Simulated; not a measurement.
# Mg4N8Be8, a composed functional: a self-consistent calculation at fixed positions

Program: an electronic-structure code (development build), plane waves with its own PAW datasets. The cell is a crystal's, with a point defect. It was generated, and needn't be a real material.

## Input

Lengths are in Å, energies in eV and positions fractional. Keys for the starting density, mixing and convergence are left out.

```yaml
crystal:
  lattice:
    - [1.502912, 2.923653, -5.323899]
    - [-2.842464, 5.229908, -0.26312]
    - [1.565837, 2.436901, 5.097328]
  atoms:
    - { symbol: Mg, position: [0.991075, 0.007251, 0.006075] }
    - { symbol: Mg, position: [0.025547, 0.471994, 0.965669] }
    - { symbol: Mg, position: [0.464535, 0.010451, 0.478663] }
    - { symbol: Mg, position: [0.516516, 0.497447, 0.525165] }
    - { symbol: "N", position: [0.072852, 0.132948, 0.347658] }
    - { symbol: "N", position: [0.017948, 0.656884, 0.311211] }
    - { symbol: "N", position: [0.543433, 0.174335, 0.838424] }
    - { symbol: "N", position: [0.518477, 0.70497, 0.799099] }
    - { symbol: "N", position: [0.47252, 0.351875, 0.222371] }
    - { symbol: "N", position: [0.466284, 0.843322, 0.17679] }
    - { symbol: "N", position: [0.95502, 0.334105, 0.688329] }
    - { symbol: Be, position: [0.980646, 0.825481, 0.697668] }
    - { symbol: Be, position: [0.349858, 0.173722, 0.978615] }
    - { symbol: Be, position: [0.357971, 0.658979, 0.994548] }
    - { symbol: Be, position: [0.85275, 0.150221, 0.494067] }
    - { symbol: Be, position: [0.840931, 0.664586, 0.446627] }
    - { symbol: Be, position: [0.139016, 0.365443, 0.499247] }
    - { symbol: "N", position: [0.12766, 0.8301, 0.494643] }
    - { symbol: Be, position: [0.646328, 0.331701, 0.025832] }
    - { symbol: Be, position: [0.631885, 0.800558, 0.033008] }
kpoints:
  mp_grid: { grid: [4, 4, 4], shift: [0.0, 0.0, 0.0] }
magnetization:
  spin_polarized: false
scf:
  occupations: { method: fermi_dirac }
  lower_state_search: "off"
hamiltonian:
  pseudopotentials: { kind: paw }
  xc:
    exchange: { pbe: { weight: 1.0, kappa: 1.179, mu: 0.1175 } }
    correlation: { pbe: { weight: 1.0, beta: 0.0314 } }
basis:
  ecutwfc: 420
```

## Result

- Free energy: -11419.5507 eV per cell, -570.9775 eV per atom (its zero depends on the PAW datasets)
- Energy extrapolated to zero smearing: -11419.4784 eV per cell
- Valence electrons: 96
- k-points at the start of the run: 36
- Spin: not polarised

Electrons near each atom are the smooth valence density's integral over a sphere (radii in Å: Mg 1.40, N 1.02, Be 1.31). The spheres may overlap, only waves up to 11 Å⁻¹ are summed, and the values aren't ionic charges.

| Atom | Electrons |
|---|---|
| Mg 1 | 9.52 |
| Mg 2 | 9.82 |
| Mg 3 | 9.69 |
| Mg 4 | 9.54 |
| N 5 | 4.97 |
| N 6 | 5.11 |
| N 7 | 5.03 |
| N 8 | 4.99 |
| N 9 | 5.02 |
| N 10 | 5.12 |
| N 11 | 5.05 |
| Be 12 | 3.03 |
| Be 13 | 3.16 |
| Be 14 | 3.38 |
| Be 15 | 3.05 |
| Be 16 | 3.59 |
| Be 17 | 3.46 |
| N 18 | 4.78 |
| Be 19 | 3.07 |
| Be 20 | 4.13 |

Long-wave Fourier components of the smooth valence density, as the integral over the cell of the density times exp(-iG·r), in electrons:

| h k l | d, Å | Re | Im |
|---|---|---|---|
| 1 0 -1 | 5.193 | 18.6 | 3.45 |
| 0 1 0 | 5.059 | 0.65 | -1.29 |
| 1 1 0 | 4.890 | 1.75 | -4.61 |
| 1 0 0 | 4.752 | -1.23 | -4.75 |
| 0 0 1 | 4.627 | -2.75 | -1.45 |
| 0 1 1 | 4.535 | 2.80 | -6.93 |
| 1 1 -1 | 3.733 | -5.93 | 2.29 |
| 1 -1 -1 | 3.523 | 4.65 | 12.2 |
| 1 1 1 | 3.082 | 0.56 | 2.47 |
| 2 1 -1 | 3.027 | -2.99 | 2.54 |
| 2 0 -1 | 2.936 | 0.49 | 0.48 |
| 1 2 0 | 2.917 | 3.92 | -1.81 |
| 0 1 -1 | 2.852 | -2.54 | 2.62 |
| 1 0 -2 | 2.848 | 2.82 | -7.59 |

This state isn't known to be the ground state.
